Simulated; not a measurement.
# Tb2Te2, PBE +U: a self-consistent calculation at fixed positions

Program: an electronic-structure code (development build), plane waves with its own PAW datasets. The cell is strained, with displaced atoms. It was generated, and needn't be a real material.

## Input

Lengths are in Å, energies in eV and positions fractional. Keys for the starting density, mixing and convergence are left out.

```yaml
crystal:
  lattice:
    - [-3.010826, 0.001106, 3.008761]
    - [3.008929, -0.002084, 3.006864]
    - [-0.00319, 6.023008, -0.000978]
  atoms:
    - { symbol: Tb, position: [0.000276, 0.004525, 0.003874], spin: 6.0 }
    - { symbol: Tb, position: [0.445919, 0.498359, 0.466893], spin: -6.0 }
    - { symbol: Te, position: [0.984302, 0.002952, 0.516817], spin: 0.0 }
    - { symbol: Te, position: [0.58445, 0.542885, 0.039011], spin: 0.0 }
kpoints:
  mp_grid: { grid: [4, 4, 3], shift: [0.0, 0.0, 0.5] }
magnetization:
  spin_polarized: true
scf:
  occupations: { method: cold, width: 0.0262 }
hamiltonian:
  pseudopotentials: { kind: paw }
  xc: pbe
  hubbard:
    projectors: all-electron-ortho-atomic
    sites: [{ species: Tb, l: f, u_eff: 4.67 }]
basis:
  ecutwfc: 420
```

## Result

- Free energy: -33850.3938 eV per cell, -8462.5985 eV per atom (its zero depends on the PAW datasets)
- Energy extrapolated to zero smearing: -33850.3938 eV per cell
- Valence electrons: 70
- k-points at the start of the run: 26
- Spin: collinear
- Total spin moment of the cell: about -0.2 μB

Electrons near each atom are the smooth valence density's integral over a sphere (radii in Å: Tb 1.40, Te 1.40). The spheres may overlap, only waves up to 11 Å⁻¹ are summed, and the values aren't ionic charges. The spin moments are the program's own, from other spheres that don't overlap.

| Atom | Electrons | Spin moment, μB |
|---|---|---|
| Tb 1 | 16.88 | 5.99 |
| Tb 2 | 16.88 | -6.04 |
| Te 3 | 14.36 | 0.01 |
| Te 4 | 14.46 | -0.01 |

Long-wave Fourier components of the smooth valence density, as its integral over the cell times exp(-iG·r), in electrons:

| h k l | d, Å | Re | Im |
|---|---|---|---|
| 0 0 1 | 6.023 | 0.02 | -5.68 |
| 1 0 0 | 4.256 | 2.42 | 2.49 |
| 0 1 0 | 4.254 | 0.42 | 2.44 |
| 1 0 1 | 3.477 | 5.46 | 13.9 |
| 0 1 -1 | 3.476 | 4.05 | -3.23 |
| 1 0 -1 | 3.475 | 4.81 | 2.82 |
| 0 1 1 | 3.473 | 5.43 | 8.68 |
| 0 0 2 | 3.011 | 39.5 | -2.30 |
| 1 -1 0 | 3.010 | 40.8 | 2.71 |
| 1 1 0 | 3.008 | 38.2 | -2.37 |
| 1 -1 1 | 2.693 | 0.42 | -9.59 |
| 1 1 -1 | 2.691 | -1.02 | -7.50 |
| 1 -1 -1 | 2.691 | 0.29 | -2.70 |
| 1 1 1 | 2.691 | -2.67 | -13.3 |

This state isn't known to be the ground state. An open f shell has many self-consistent states, and a run often ends in a higher one.
